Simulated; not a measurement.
# Cl6Ga, a composed functional: a self-consistent calculation at fixed positions

Program: an electronic-structure code (development build), plane waves with its own PAW datasets. The system is an isolated atom, molecule or cluster in a periodic box.

## Input

Lengths are in Å, energies in eV and positions fractional. Keys for the starting density, mixing and convergence are left out.

```yaml
crystal:
  lattice:
    - [16.293515, 0.0, 0.0]
    - [0.0, 13.7798, 0.0]
    - [0.0, 0.0, 16.583483]
  atoms:
    - { symbol: Cl, position: [0.637664809, 0.386611543, 0.595078655] }
    - { symbol: Cl, position: [0.464496856, 0.444005867, 0.678750865] }
    - { symbol: Cl, position: [0.527495232, 0.570202204, 0.321249135] }
    - { symbol: Cl, position: [0.673033754, 0.452615567, 0.423268892] }
    - { symbol: Ga, position: [0.498741731, 0.499815916, 0.500899814] }
    - { symbol: Cl, position: [0.361729828, 0.613388457, 0.395908293] }
    - { symbol: Cl, position: [0.326966246, 0.544461083, 0.585256244] }
kpoints:
  mp_grid: { grid: [1, 1, 1], shift: [0, 0, 0] }
magnetization:
  spin_polarized: false
scf:
  occupations: { method: fermi_dirac, width: 0.0265 }
hamiltonian:
  pseudopotentials: { kind: paw }
  xc: { preset: r2scan0, exx: 0.099 }
basis:
  ecutwfc: 500
```

## Result

- Free energy: -10284.5807 eV per cell, -1469.2258 eV per atom (its zero depends on the PAW datasets)
- Valence electrons: 55
- k-points at the start of the run: 1
- Spin: not polarised

Electrons near each atom are the smooth valence density's integral over a sphere (radii in Å: Cl 1.28, Ga 1.40). The spheres may overlap, only waves up to 11 Å⁻¹ are summed, and the values aren't ionic charges.

| Atom | Electrons |
|---|---|
| Cl 1 | 5.88 |
| Cl 2 | 5.87 |
| Cl 3 | 5.86 |
| Cl 4 | 5.88 |
| Ga 5 | 11.34 |
| Cl 6 | 5.88 |
| Cl 7 | 5.89 |

Long-wave Fourier components of the smooth valence density, as its integral over the cell times exp(-iG·r), in electrons:

| h k l | d, Å | Re | Im |
|---|---|---|---|
| 0 0 1 | 16.584 | -41.6 | 0.09 |
| 1 0 0 | 16.294 | -41.2 | -0.47 |
| 0 1 0 | 13.780 | -48.3 | 0.42 |
| 1 0 1 | 11.622 | 32.7 | -0.06 |
| 1 0 -1 | 11.622 | 28.3 | -0.15 |
| 0 1 1 | 10.598 | 44.6 | -0.29 |
| 0 1 -1 | 10.598 | 28.9 | 0.49 |
| 1 1 0 | 10.521 | 45.5 | 0.01 |
| 1 -1 0 | 10.521 | 27.6 | 1.01 |
| 1 1 1 | 8.884 | -44.8 | 0.12 |
| 1 1 -1 | 8.884 | -25.1 | 0.01 |
| 1 -1 1 | 8.884 | -15.9 | 0.34 |
| 1 -1 -1 | 8.884 | -23.3 | -0.42 |
| 0 0 2 | 8.292 | 14.7 | -0.30 |

This state isn't known to be the ground state.
